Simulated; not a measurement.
# Ni2F4, HSE06: a self-consistent calculation at fixed positions

Program: an electronic-structure code (development build), plane waves with its own PAW datasets. The cell is a known structure type with other elements put in, then strained and with its atoms displaced. It was generated, and needn't be a real material.

## Input

Lengths are in Å, energies in eV and positions fractional. Keys for the starting density, mixing and convergence are left out.

```yaml
crystal:
  lattice:
    - [4.456011, -0.045076, -0.118451]
    - [-0.045076, 4.773409, -0.014684]
    - [-0.081658, -0.010123, 3.153227]
  atoms:
    - { symbol: Ni, position: [0.988451, 0.039331, 0.987713], spin: 2.0 }
    - { symbol: Ni, position: [0.49757, 0.516322, 0.489537], spin: -2.0 }
    - { symbol: F, position: [0.311198, 0.317159, 0.025719] }
    - { symbol: F, position: [0.207653, 0.778239, 0.462304] }
    - { symbol: F, position: [0.68313, 0.666612, 0.977447] }
    - { symbol: F, position: [0.810386, 0.177059, 0.521852] }
kpoints:
  mp_grid: { grid: [4, 4, 6], shift: [0, 0, 0] }
magnetization:
  spin_polarized: true
scf:
  occupations: { method: fermi_dirac }
hamiltonian:
  pseudopotentials: { kind: paw }
  xc: hse06
basis:
  ecutwfc: 420
```

## Result

- Free energy: -14910.1527 eV per cell, -2485.0254 eV per atom (its zero depends on the PAW datasets)
- Energy extrapolated to zero smearing: -14910.1527 eV per cell
- Valence electrons: 64
- k-points at the start of the run: 52
- Spin: collinear
- Total spin moment of the cell: about 0.0 μB

Electrons near each atom are the smooth valence density's integral over a sphere (radii in Å: Ni 1.38, F 0.96). The spheres may overlap, only waves up to 11 Å⁻¹ are summed, and the values aren't ionic charges. The spin moments are the program's own, from other spheres that don't overlap.

| Atom | Electrons | Spin moment, μB |
|---|---|---|
| Ni 1 | 17.67 | 1.68 |
| Ni 2 | 18.13 | -1.69 |
| F 3 | 6.81 | -0.02 |
| F 4 | 6.79 | -0.01 |
| F 5 | 6.81 | -0.04 |
| F 6 | 6.84 | 0.05 |

Long-wave Fourier components of the smooth valence density, as its integral over the cell times exp(-iG·r), in electrons:

| h k l | d, Å | Re | Im |
|---|---|---|---|
| 0 1 0 | 4.773 | -2.31 | -1.89 |
| 1 0 0 | 4.451 | -1.02 | 0.52 |
| 1 -1 0 | 3.288 | 29.4 | 7.43 |
| 1 1 0 | 3.223 | 31.4 | -3.16 |
| 0 0 1 | 3.150 | 0.05 | -0.52 |
| 0 1 -1 | 2.638 | 16.2 | -6.79 |
| 1 0 -1 | 2.637 | 21.3 | -0.62 |
| 0 1 1 | 2.620 | 17.7 | -3.10 |
| 1 0 1 | 2.510 | 14.3 | 2.82 |
| 0 2 0 | 2.386 | 9.28 | -10.8 |
| 1 -1 -1 | 2.314 | 16.7 | -0.04 |
| 1 1 -1 | 2.303 | -16.2 | -2.00 |
| 1 -1 1 | 2.237 | 14.2 | 1.03 |
| 2 0 0 | 2.225 | 9.43 | 2.60 |

This state isn't known to be the ground state.
